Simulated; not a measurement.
# GdO2Rb, LDA with spin-orbit coupling: a self-consistent calculation at fixed positions

Program: an electronic-structure code (development build), plane waves with its own PAW datasets. The cell is strained, with displaced atoms. It was generated, and needn't be a real material.

## Input

Lengths are in Å, energies in eV and positions fractional. Keys for the starting density, mixing and convergence are left out.

```yaml
crystal:
  lattice:
    - [3.554162, 0.024989, -0.050821]
    - [-1.75544, 3.142296, -0.018742]
    - [-1.863355, 0.945318, 6.471535]
  atoms:
    - { symbol: Gd, position: [0.48889, 0.49331, 0.49818], spin: 7, spin_axis: [0.79727, -0.01195, -0.6035] }
    - { symbol: O, position: [0.188288, 0.747984, 0.652904] }
    - { symbol: O, position: [0.76845, 0.218247, 0.324813] }
    - { symbol: Rb, position: [0.998988, 0.002872, 0.003116] }
kpoints:
  mp_grid: { grid: [6, 6, 3], shift: [0.5, 0.5, 0.5] }
magnetization:
  noncollinear: true
  spin_orbit: true
scf:
  occupations: { method: cold, width: 0.0892 }
hamiltonian:
  pseudopotentials: { kind: paw_fr }
  xc: lda
basis:
  ecutwfc: 420
```

## Result

- Free energy: -13424.1212 eV per cell, -3356.0303 eV per atom (its zero depends on the PAW datasets)
- Energy extrapolated to zero smearing: -13424.1212 eV per cell
- Valence electrons: 39
- k-points at the start of the run: 108
- Spin: spinor wavefunctions
- Total spin moment of the cell: about (3.1, 5.1, -3.6) μB

Electrons near each atom are the smooth valence density's integral over a sphere (radii in Å: Gd 1.40, O 0.95, Rb 1.40). The spheres may overlap, only waves up to 11 Å⁻¹ are summed, and the values aren't ionic charges. The spin moments are the program's own, under a smooth weight round each atom that overlaps its neighbours', so an atom can show some of a neighbour's spin and they needn't add up to the total.

| Atom | Electrons | Spin moment (x, y, z), μB |
|---|---|---|
| Gd 1 | 15.90 | 2.94, 4.79, -3.41 |
| O 2 | 5.64 | 0.08, 0.13, -0.09 |
| O 3 | 5.61 | 0.06, 0.10, -0.07 |
| Rb 4 | 7.49 | 0.00, 0.00, 0.00 |

Long-wave Fourier components of the smooth valence density, as its integral over the cell times exp(-iG·r), in electrons:

| h k l | d, Å | Re | Im |
|---|---|---|---|
| 0 0 1 | 6.457 | -14.2 | -0.76 |
| 0 0 2 | 3.228 | 11.1 | -0.56 |
| 0 1 0 | 3.127 | -5.51 | -0.44 |
| 1 0 0 | 3.055 | -3.99 | -0.40 |
| 1 -1 -1 | 3.045 | -4.51 | -0.06 |
| 1 0 -1 | 2.998 | 5.83 | 0.13 |
| 0 1 1 | 2.974 | 6.39 | -1.03 |
| 1 -1 0 | 2.924 | 5.80 | 0.14 |
| 0 1 -1 | 2.677 | 19.8 | 0.54 |
| 1 -1 -2 | 2.611 | 18.7 | -0.42 |
| 1 0 1 | 2.574 | 17.9 | 1.87 |
| 1 0 -2 | 2.474 | 0.07 | -0.30 |
| 0 1 2 | 2.413 | 0.58 | 0.82 |
| 1 -1 1 | 2.397 | 0.26 | 0.27 |

This state isn't known to be the ground state.
